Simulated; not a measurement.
# Cl6Br2SbI3, a composed functional: a self-consistent calculation at fixed positions

Program: an electronic-structure code (development build), plane waves with its own PAW datasets. The cell is strained, with displaced atoms. It was generated, and needn't be a real material.

## Input

Lengths are in Å, energies in eV and positions fractional. Keys for the starting density, mixing and convergence are left out.

```yaml
crystal:
  lattice:
    - [7.312978, -0.069965, 0.033235]
    - [1.071539, 7.227655, -0.181511]
    - [1.004662, -0.079812, 7.678069]
  atoms:
    - { symbol: Cl, position: [0.747849, 0.671742, 0.426242] }
    - { symbol: Cl, position: [0.317318, 0.279371, 0.556509] }
    - { symbol: Cl, position: [0.833777, 0.246886, 0.486715] }
    - { symbol: Cl, position: [0.144323, 0.768627, 0.5064] }
    - { symbol: Br, position: [0.502613, 0.234956, 0.939534] }
    - { symbol: Br, position: [0.516552, 0.725652, 0.101573] }
    - { symbol: Sb, position: [0.995649, 0.486523, 0.516937] }
    - { symbol: I, position: [0.643432, 0.236057, 0.182284] }
    - { symbol: I, position: [0.344694, 0.789125, 0.839396] }
    - { symbol: I, position: [0.024618, 0.000312, 0.012395] }
    - { symbol: Cl, position: [0.131767, 0.475952, 0.221582] }
    - { symbol: Cl, position: [0.89861, 0.530986, 0.793262] }
kpoints:
  mp_grid: { grid: [3, 3, 3], shift: [0.0, 0.0, 0.5] }
magnetization:
  spin_polarized: false
scf:
  occupations: { method: fermi_dirac }
  lower_state_search: "off"
hamiltonian:
  pseudopotentials: { kind: paw }
  xc: { exchange: pbe, correlation: vwn5 }
basis:
  ecutwfc: 420
```

## Result

- Free energy: -41501.9280 eV per cell, -3458.4940 eV per atom (its zero depends on the PAW datasets)
- Energy extrapolated to zero smearing: -41501.9261 eV per cell
- Valence electrons: 122
- k-points at the start of the run: 14
- Spin: not polarised

Electrons near each atom are the smooth valence density's integral over a sphere (radii in Å: Cl 1.28, Br 1.40, Sb 1.40, I 1.40). The spheres may overlap, only waves up to 11 Å⁻¹ are summed, and the values aren't ionic charges.

| Atom | Electrons |
|---|---|
| Cl 1 | 6.30 |
| Cl 2 | 6.15 |
| Cl 3 | 6.31 |
| Cl 4 | 6.20 |
| Br 5 | 6.24 |
| Br 6 | 6.00 |
| Sb 7 | 13.40 |
| I 8 | 15.15 |
| I 9 | 14.96 |
| I 10 | 15.00 |
| Cl 11 | 6.26 |
| Cl 12 | 6.35 |

Long-wave Fourier components of the smooth valence density, as its integral over the cell times exp(-iG·r), in electrons:

| h k l | d, Å | Re | Im |
|---|---|---|---|
| 0 0 1 | 7.669 | 5.77 | -3.27 |
| 0 1 0 | 7.236 | -8.68 | -2.03 |
| 1 0 0 | 7.175 | 12.0 | -1.89 |
| 1 0 1 | 5.642 | 0.18 | -1.66 |
| 1 1 0 | 5.495 | 11.9 | -2.44 |
| 0 1 -1 | 5.357 | 45.6 | 1.52 |
| 0 1 1 | 5.174 | 10.7 | 3.70 |
| 1 0 -1 | 4.913 | -33.0 | -6.12 |
| 1 -1 0 | 4.771 | -25.9 | -8.55 |
| 1 1 1 | 4.644 | 44.7 | -6.40 |
| 1 1 -1 | 4.309 | 14.5 | 1.39 |
| 1 -1 1 | 4.277 | 12.2 | -3.76 |
| 1 -1 -1 | 3.857 | 9.53 | 3.71 |
| 0 0 2 | 3.834 | 20.0 | -1.59 |

This state isn't known to be the ground state.
